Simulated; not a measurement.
# Gd2Cs2Hg2Se6, r2SCAN: a self-consistent calculation at fixed positions

Program: an electronic-structure code (development build), plane waves with its own PAW datasets. The cell is a known structure type with other elements put in, at an estimated volume. It was generated, and needn't be a real material.

## Input

Lengths are in Å, energies in eV and positions fractional. Keys for the starting density, mixing and convergence are left out.

```yaml
crystal:
  lattice:
    - [4.326863, 0.0, 0.0]
    - [2.163431, -8.005768, 0.0]
    - [0.0, 0.0, -11.281154]
  atoms:
    - { symbol: Gd, position: [0.0, 0.0, 0.0] }
    - { symbol: Gd, position: [0.0, 0.0, 0.5] }
    - { symbol: Cs, position: [0.74231, 0.51538, 0.75] }
    - { symbol: Cs, position: [0.25769, 0.48462, 0.25] }
    - { symbol: Hg, position: [0.45829, 0.08342, 0.75] }
    - { symbol: Hg, position: [0.54171, 0.91658, 0.25] }
    - { symbol: Se, position: [0.37863, 0.24274, 0.95287] }
    - { symbol: Se, position: [0.62137, 0.75726, 0.45287] }
    - { symbol: Se, position: [0.62137, 0.75726, 0.04713] }
    - { symbol: Se, position: [0.37863, 0.24274, 0.54713] }
    - { symbol: Se, position: [0.0596, 0.8808, 0.75] }
    - { symbol: Se, position: [0.9404, 0.1192, 0.25] }
kpoints:
  mp_grid: { grid: [4, 3, 2], shift: [0.5, 0.5, 0.0] }
magnetization:
  spin_polarized: false
scf:
  occupations: { method: fermi_dirac }
  lower_state_search: standard
hamiltonian:
  pseudopotentials: { kind: paw }
  xc: r2scan
basis:
  ecutwfc: 500
```

## Result

- Free energy: -90589.2396 eV per cell, -7549.1033 eV per atom (its zero depends on the PAW datasets)
- Energy extrapolated to zero smearing: -90589.0589 eV per cell
- Valence electrons: 190
- k-points at the start of the run: 12
- Spin: not polarised

Electrons near each atom are the smooth valence density's integral over a sphere (radii in Å: Gd 1.40, Cs 1.40, Hg 1.40, Se 1.40). The spheres may overlap, only waves up to 11 Å⁻¹ are summed, and the values aren't ionic charges.

| Atom | Electrons |
|---|---|
| Gd 1 | 15.68 |
| Gd 2 | 15.68 |
| Cs 3 | 6.69 |
| Cs 4 | 6.69 |
| Hg 5 | 18.65 |
| Hg 6 | 18.65 |
| Se 7 | 15.05 |
| Se 8 | 15.05 |
| Se 9 | 15.05 |
| Se 10 | 15.05 |
| Se 11 | 15.08 |
| Se 12 | 15.08 |

Long-wave Fourier components of the smooth valence density, as its integral over the cell times exp(-iG·r), in electrons:

| h k l | d, Å | Re | Im |
|---|---|---|---|
| 0 1 0 | 8.006 | 74.6 | 0.00 |
| 0 1 1 | 6.529 | 13.7 | 0.00 |
| 0 1 -1 | 6.529 | -13.7 | 0.00 |
| 0 0 2 | 5.641 | 1.73 | 0.00 |
| 0 1 2 | 4.611 | -7.38 | 0.00 |
| 0 1 -2 | 4.611 | -7.38 | 0.00 |
| 1 0 0 | 4.177 | -17.5 | 0.00 |
| 1 1 0 | 4.177 | -17.5 | 0.00 |
| 0 2 0 | 4.003 | 0.63 | 0.00 |
| 1 0 1 | 3.917 | 18.1 | 0.00 |
| 1 0 -1 | 3.917 | -18.1 | 0.00 |
| 1 1 1 | 3.917 | -18.1 | 0.00 |
| 1 1 -1 | 3.917 | 18.1 | 0.00 |
| 0 2 1 | 3.772 | 3.45 | 0.00 |

This state isn't known to be the ground state.
